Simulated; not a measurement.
# N2Ti2I2, PBEsol +U with spin-orbit coupling: a self-consistent calculation at fixed positions

Program: an electronic-structure code (development build), plane waves with its own PAW datasets. The cell is strained, with displaced atoms. It was generated, and needn't be a real material.

## Input

Lengths are in Å, energies in eV and positions fractional. Keys for the starting density, mixing and convergence are left out.

```yaml
crystal:
  lattice:
    - [3.838966, 0.099636, -0.050738]
    - [0.088866, 3.650809, 0.046438]
    - [-0.115291, 0.118307, 9.261799]
  atoms:
    - { symbol: "N", position: [0.977342, 0.028536, 0.964101] }
    - { symbol: "N", position: [0.50842, 0.505603, 0.029142] }
    - { symbol: Ti, position: [0.01959, 0.531807, 0.082383], spin: 1, spin_axis: [-0.01245, 0.01277, 0.99984] }
    - { symbol: Ti, position: [0.483249, 0.007173, 0.915102], spin: 1, spin_axis: [-0.01245, 0.01277, 0.99984] }
    - { symbol: I, position: [0.009138, 0.0109, 0.306906] }
    - { symbol: I, position: [0.531419, 0.517652, 0.684248] }
kpoints:
  mp_grid: { grid: [5, 5, 2], shift: [0.5, 0.5, 0.5] }
magnetization:
  noncollinear: true
  spin_orbit: true
scf:
  occupations: { method: fermi_dirac }
hamiltonian:
  pseudopotentials: { kind: paw_fr }
  xc: pbesol
  hubbard:
    projectors: all-electron-ortho-atomic
    sites: [{ species: Ti, l: d, u_eff: 5.42 }]
basis:
  ecutwfc: 420
```

## Result

- Free energy: -20572.7317 eV per cell, -3428.7886 eV per atom (its zero depends on the PAW datasets)
- Energy extrapolated to zero smearing: -20572.7316 eV per cell
- Valence electrons: 68
- k-points at the start of the run: 50
- Spin: spinor wavefunctions, with every site's spin moment under 0.01 μB

Electrons near each atom are the smooth valence density's integral over a sphere (radii in Å: N 1.02, Ti 1.40, I 1.40). The spheres may overlap, only waves up to 11 Å⁻¹ are summed, and the values aren't ionic charges.

| Atom | Electrons |
|---|---|
| N 1 | 4.99 |
| N 2 | 5.00 |
| Ti 3 | 11.29 |
| Ti 4 | 11.31 |
| I 5 | 15.16 |
| I 6 | 15.15 |

Eigenvalues of the Hubbard occupation matrices (spin and orbital together):

- Ti 3 3d: 0.15 0.15 0.15 0.15 0.18 0.18 0.32 0.32 0.38 0.38
- Ti 4 3d: 0.15 0.15 0.16 0.16 0.17 0.17 0.31 0.31 0.38 0.38

Long-wave Fourier components of the smooth valence density, as its integral over the cell times exp(-iG·r), in electrons:

| h k l | d, Å | Re | Im |
|---|---|---|---|
| 0 0 1 | 9.257 | 16.8 | 0.03 |
| 0 0 2 | 4.628 | -2.04 | -0.60 |
| 1 0 0 | 3.834 | 0.16 | 0.55 |
| 0 1 0 | 3.646 | 0.13 | 1.20 |
| 1 0 -1 | 3.576 | 3.35 | 26.1 |
| 1 0 1 | 3.510 | -2.32 | -28.7 |
| 0 1 1 | 3.424 | -0.20 | -11.2 |
| 0 1 -1 | 3.362 | 1.26 | 11.6 |
| 0 0 3 | 3.086 | 24.7 | 1.95 |
| 1 0 -2 | 2.992 | -2.42 | -5.42 |
| 1 0 2 | 2.915 | 0.68 | 3.02 |
| 0 1 2 | 2.902 | 1.94 | 28.1 |
| 0 1 -2 | 2.828 | -3.98 | -27.7 |
| 1 1 0 | 2.712 | 11.6 | -2.65 |

This state isn't known to be the ground state.
